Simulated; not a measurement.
# Ca8S4H4, r2SCAN: a self-consistent calculation at fixed positions

Program: an electronic-structure code (development build), plane waves with its own PAW datasets. The cell is a known structure type with other elements put in, at an estimated volume. It was generated, and needn't be a real material.

## Input

Lengths are in Å, energies in eV and positions fractional. Keys for the starting density, mixing and convergence are left out.

```yaml
crystal:
  lattice:
    - [0.0, 5.379459, 5.379459]
    - [5.379459, 0.0, 5.379459]
    - [5.379459, 5.379459, 0.0]
  atoms:
    - { symbol: Ca, position: [0.23899, 0.23899, 0.23899] }
    - { symbol: Ca, position: [0.21697, 0.76101, 0.76101] }
    - { symbol: Ca, position: [0.23899, 0.23899, 0.78303] }
    - { symbol: Ca, position: [0.76101, 0.21697, 0.76101] }
    - { symbol: Ca, position: [0.78303, 0.23899, 0.23899] }
    - { symbol: Ca, position: [0.76101, 0.76101, 0.76101] }
    - { symbol: Ca, position: [0.23899, 0.78303, 0.23899] }
    - { symbol: Ca, position: [0.76101, 0.76101, 0.21697] }
    - { symbol: S, position: [0.0, 0.0, 0.0] }
    - { symbol: S, position: [0.5, 0.0, 0.0] }
    - { symbol: S, position: [0.0, 0.0, 0.5] }
    - { symbol: S, position: [0.0, 0.5, 0.0] }
    - { symbol: H, position: [0.5, 0.5, 0.5] }
    - { symbol: H, position: [0.0, 0.5, 0.5] }
    - { symbol: H, position: [0.5, 0.5, 0.0] }
    - { symbol: H, position: [0.5, 0.0, 0.5] }
kpoints:
  mp_grid: { grid: [3, 3, 3], shift: [0.0, 0.0, 0.0] }
magnetization:
  spin_polarized: false
scf:
  occupations: { method: fermi_dirac }
  lower_state_search: "off"
hamiltonian:
  pseudopotentials: { kind: paw }
  xc: r2scan
basis:
  ecutwfc: 500
```

## Result

- Free energy: -18277.9800 eV per cell, -1142.3738 eV per atom (its zero depends on the PAW datasets)
- Energy extrapolated to zero smearing: -18277.8141 eV per cell
- Valence electrons: 108
- k-points at the start of the run: 4
- Spin: not polarised

Electrons near each atom are the smooth valence density's integral over a sphere (radii in Å: Ca 1.40, S 1.32, H 0.66). The spheres may overlap, only waves up to 11 Å⁻¹ are summed, and the values aren't ionic charges.

| Atom | Electrons |
|---|---|
| Ca 1 | 8.65 |
| Ca 2 | 8.65 |
| Ca 3 | 8.65 |
| Ca 4 | 8.65 |
| Ca 5 | 8.65 |
| Ca 6 | 8.65 |
| Ca 7 | 8.65 |
| Ca 8 | 8.65 |
| S 9 | 5.66 |
| S 10 | 5.66 |
| S 11 | 5.66 |
| S 12 | 5.66 |
| H 13 | 0.59 |
| H 14 | 0.59 |
| H 15 | 0.59 |
| H 16 | 0.59 |

Long-wave Fourier components of the smooth valence density, as its integral over the cell times exp(-iG·r), in electrons:

| h k l | d, Å | Re | Im |
|---|---|---|---|
| 0 0 1 | 6.212 | 15.3 | 0.00 |
| 0 1 0 | 6.212 | 15.3 | 0.00 |
| 1 0 0 | 6.212 | 15.3 | 0.00 |
| 1 1 1 | 6.212 | -15.3 | 0.00 |
| 0 1 -1 | 3.804 | 1.07 | 0.00 |
| 1 0 -1 | 3.804 | 1.07 | 0.00 |
| 1 1 2 | 3.804 | -1.07 | 0.00 |
| 1 2 1 | 3.804 | -1.07 | 0.00 |
| 1 -1 0 | 3.804 | 1.07 | 0.00 |
| 2 1 1 | 3.804 | -1.07 | 0.00 |
| 0 1 2 | 3.244 | 2.77 | 0.00 |
| 0 2 1 | 3.244 | 2.77 | 0.00 |
| 1 0 2 | 3.244 | 2.77 | 0.00 |
| 1 1 -1 | 3.244 | -2.77 | 0.00 |

This state isn't known to be the ground state.
